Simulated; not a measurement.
# Mn2F4, PBE0: a self-consistent calculation at fixed positions

Program: an electronic-structure code (development build), plane waves with its own PAW datasets. The cell is a known structure type with other elements put in, at an estimated volume. It was generated, and needn't be a real material.

## Input

Lengths are in Å, energies in eV and positions fractional. Keys for the starting density, mixing and convergence are left out.

```yaml
crystal:
  lattice:
    - [4.786766, 0.0, 0.0]
    - [0.0, 4.786766, 0.0]
    - [0.0, 0.0, 3.243888]
  atoms:
    - { symbol: Mn, position: [0.0, 0.0, 0.0], spin: 4.5 }
    - { symbol: Mn, position: [0.5, 0.5, 0.5], spin: 4.5 }
    - { symbol: F, position: [0.30346, 0.30346, 0.0] }
    - { symbol: F, position: [0.19654, 0.80346, 0.5] }
    - { symbol: F, position: [0.69654, 0.69654, 0.0] }
    - { symbol: F, position: [0.80346, 0.19654, 0.5] }
kpoints:
  mp_grid: { grid: [2, 2, 3], shift: [0, 0, 0] }
magnetization:
  spin_polarized: true
scf:
  occupations: { method: gaussian, width: 0.0167 }
  lower_state_search: full
hamiltonian:
  pseudopotentials: { kind: paw }
  xc: pbe0
basis:
  ecutwfc: 420
```

## Result

The hybrid ran on the mesh above. Its free energy and density were then corrected to a 4×4×6 mesh, by adding the change that a PBE run showed between the two meshes.

- Free energy: -11035.3448 eV per cell, -1839.2241 eV per atom (its zero depends on the PAW datasets)
- Valence electrons: 58
- Spin: collinear
- Total spin moment of the cell: about 0.0 μB

Electrons near each atom are the smooth valence density's integral over a sphere (radii in Å: Mn 1.40, F 0.96). The spheres may overlap, only waves up to 11 Å⁻¹ are summed, and the values aren't ionic charges. The spin moments are the program's own, from other spheres that don't overlap.

| Atom | Electrons | Spin moment, μB |
|---|---|---|
| Mn 1 | 14.24 | -4.21 |
| Mn 2 | 14.24 | 4.21 |
| F 3 | 6.80 | 0.03 |
| F 4 | 6.80 | -0.03 |
| F 5 | 6.80 | 0.03 |
| F 6 | 6.80 | -0.03 |

Long-wave Fourier components of the smooth valence density, as its integral over the cell times exp(-iG·r), in electrons:

| h k l | d, Å | Re | Im |
|---|---|---|---|
| 1 1 0 | 3.385 | 24.5 | 0.00 |
| 1 -1 0 | 3.385 | 24.5 | 0.00 |
| 0 1 1 | 2.685 | 12.5 | 0.00 |
| 0 1 -1 | 2.685 | 12.5 | 0.00 |
| 1 0 1 | 2.685 | 12.5 | 0.00 |
| 1 0 -1 | 2.685 | 12.5 | 0.00 |
| 0 2 0 | 2.393 | 3.04 | 0.00 |
| 2 0 0 | 2.393 | 3.04 | 0.00 |
| 1 1 1 | 2.342 | -16.7 | 0.00 |
| 1 1 -1 | 2.342 | -16.7 | 0.00 |
| 1 -1 1 | 2.342 | 16.7 | 0.00 |
| 1 -1 -1 | 2.342 | 16.7 | 0.00 |
| 1 2 0 | 2.141 | 10.1 | 0.00 |
| 1 -2 0 | 2.141 | -10.1 | 0.00 |

This state isn't known to be the ground state.
